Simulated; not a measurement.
# Se4Al2Rb, r2SCAN: a self-consistent calculation at fixed positions

Program: an electronic-structure code (development build), plane waves with its own PAW datasets. The cell is a known structure type with other elements put in, at an estimated volume. It was generated, and needn't be a real material.

## Input

Lengths are in Å, energies in eV and positions fractional. Keys for the starting density, mixing and convergence are left out.

```yaml
crystal:
  lattice:
    - [0.0, 5.994185, 0.0]
    - [5.994185, 0.0, 0.0]
    - [2.997093, 2.997093, -5.56968]
  atoms:
    - { symbol: Se, position: [0.405, 0.405, 0.73] }
    - { symbol: Se, position: [0.595, 0.135, 0.27] }
    - { symbol: Se, position: [0.865, 0.865, 0.73] }
    - { symbol: Se, position: [0.135, 0.595, 0.27] }
    - { symbol: Al, position: [0.75, 0.25, 0.5] }
    - { symbol: Al, position: [0.5, 0.5, 0.0] }
    - { symbol: Rb, position: [0.0, 0.0, 0.0] }
kpoints:
  mp_grid: { grid: [4, 4, 3], shift: [0.0, 0.0, 0.0] }
magnetization:
  spin_polarized: false
scf:
  occupations: { method: fermi_dirac }
  lower_state_search: "off"
hamiltonian:
  pseudopotentials: { kind: paw }
  xc: r2scan
basis:
  ecutwfc: 500
```

## Result

- Free energy: -26275.3623 eV per cell, -3753.6232 eV per atom (its zero depends on the PAW datasets)
- Energy extrapolated to zero smearing: -26275.2607 eV per cell
- Valence electrons: 79
- k-points at the start of the run: 26
- Spin: not polarised

Electrons near each atom are the smooth valence density's integral over a sphere (radii in Å: Se 1.40, Al 1.40, Rb 1.40). The spheres may overlap, only waves up to 11 Å⁻¹ are summed, and the values aren't ionic charges.

| Atom | Electrons |
|---|---|
| Se 1 | 15.09 |
| Se 2 | 15.09 |
| Se 3 | 15.09 |
| Se 4 | 15.08 |
| Al 5 | 2.03 |
| Al 6 | 2.06 |
| Rb 7 | 7.69 |

Long-wave Fourier components of the smooth valence density, as its integral over the cell times exp(-iG·r), in electrons:

| h k l | d, Å | Re | Im |
|---|---|---|---|
| 0 0 1 | 5.570 | -0.26 | 0.00 |
| 0 1 0 | 5.279 | 0.45 | -1.58 |
| 0 1 1 | 5.279 | 0.45 | 1.58 |
| 1 0 0 | 5.279 | 0.45 | 1.58 |
| 1 0 1 | 5.279 | 0.45 | -1.58 |
| 1 1 1 | 4.239 | 6.67 | 0.00 |
| 1 -1 0 | 4.239 | 6.67 | 0.00 |
| 1 1 2 | 3.373 | 5.99 | -45.9 |
| 1 1 0 | 3.373 | 5.99 | 45.9 |
| 1 -1 1 | 3.373 | 5.99 | 45.9 |
| 1 -1 -1 | 3.373 | 5.99 | -45.9 |
| 0 1 2 | 3.157 | 8.68 | -0.39 |
| 1 0 2 | 3.157 | 8.68 | 0.39 |
| 0 1 -1 | 3.157 | 8.68 | 0.39 |

This state isn't known to be the ground state.
